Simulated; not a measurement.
# NZnAg2, PBEsol: a self-consistent calculation at fixed positions

Program: an electronic-structure code (development build), plane waves with its own PAW datasets. The cell is a known structure type with other elements put in, then strained and with its atoms displaced. It was generated, and needn't be a real material.

## Input

Lengths are in Å, energies in eV and positions fractional. Keys for the starting density, mixing and convergence are left out.

```yaml
crystal:
  lattice:
    - [0.014375, 2.959875, 3.11017]
    - [3.22722, -0.132242, 3.256787]
    - [3.200138, 3.079409, -0.10516]
  atoms:
    - { symbol: "N", position: [0.012729, 0.01366, 0.97961] }
    - { symbol: Zn, position: [0.517581, 0.482995, 0.506493] }
    - { symbol: Ag, position: [0.236932, 0.24723, 0.272606] }
    - { symbol: Ag, position: [0.739471, 0.7368, 0.771565] }
kpoints:
  mp_grid: { grid: [5, 5, 5], shift: [0.5, 0.0, 0.0] }
magnetization:
  spin_polarized: false
scf:
  occupations: { method: gaussian, width: 0.051 }
  lower_state_search: "off"
hamiltonian:
  pseudopotentials: { kind: paw }
  xc: pbesol
basis:
  ecutwfc: 420
```

## Result

- Free energy: -18699.7662 eV per cell, -4674.9416 eV per atom (its zero depends on the PAW datasets)
- Energy extrapolated to zero smearing: -18699.7631 eV per cell
- Valence electrons: 55
- k-points at the start of the run: 63
- Spin: not polarised

Electrons near each atom are the smooth valence density's integral over a sphere (radii in Å: N 1.02, Zn 1.40, Ag 1.40). The spheres may overlap, only waves up to 11 Å⁻¹ are summed, and the values aren't ionic charges.

| Atom | Electrons |
|---|---|
| N 1 | 4.27 |
| Zn 2 | 11.12 |
| Ag 3 | 17.95 |
| Ag 4 | 17.94 |

Long-wave Fourier components of the smooth valence density, as its integral over the cell times exp(-iG·r), in electrons:

| h k l | d, Å | Re | Im |
|---|---|---|---|
| 0 1 0 | 3.782 | -6.39 | -1.38 |
| 0 0 1 | 3.741 | -5.56 | 0.88 |
| 1 1 1 | 3.575 | -4.54 | 0.25 |
| 1 0 0 | 3.555 | -5.05 | 0.74 |
| 1 1 0 | 3.228 | -14.1 | -3.90 |
| 0 1 1 | 3.206 | -14.1 | 3.06 |
| 1 0 1 | 3.079 | -13.8 | 0.52 |
| 0 1 -1 | 2.322 | 29.1 | 4.31 |
| 1 2 1 | 2.289 | 29.1 | 0.86 |
| 1 0 -1 | 2.261 | 28.3 | 3.16 |
| 1 -1 0 | 2.224 | 28.1 | -1.02 |
| 1 1 2 | 2.217 | 27.9 | -3.30 |
| 2 1 1 | 2.144 | 27.0 | -0.19 |
| 1 2 0 | 1.990 | -3.56 | -0.94 |

This state isn't known to be the ground state.
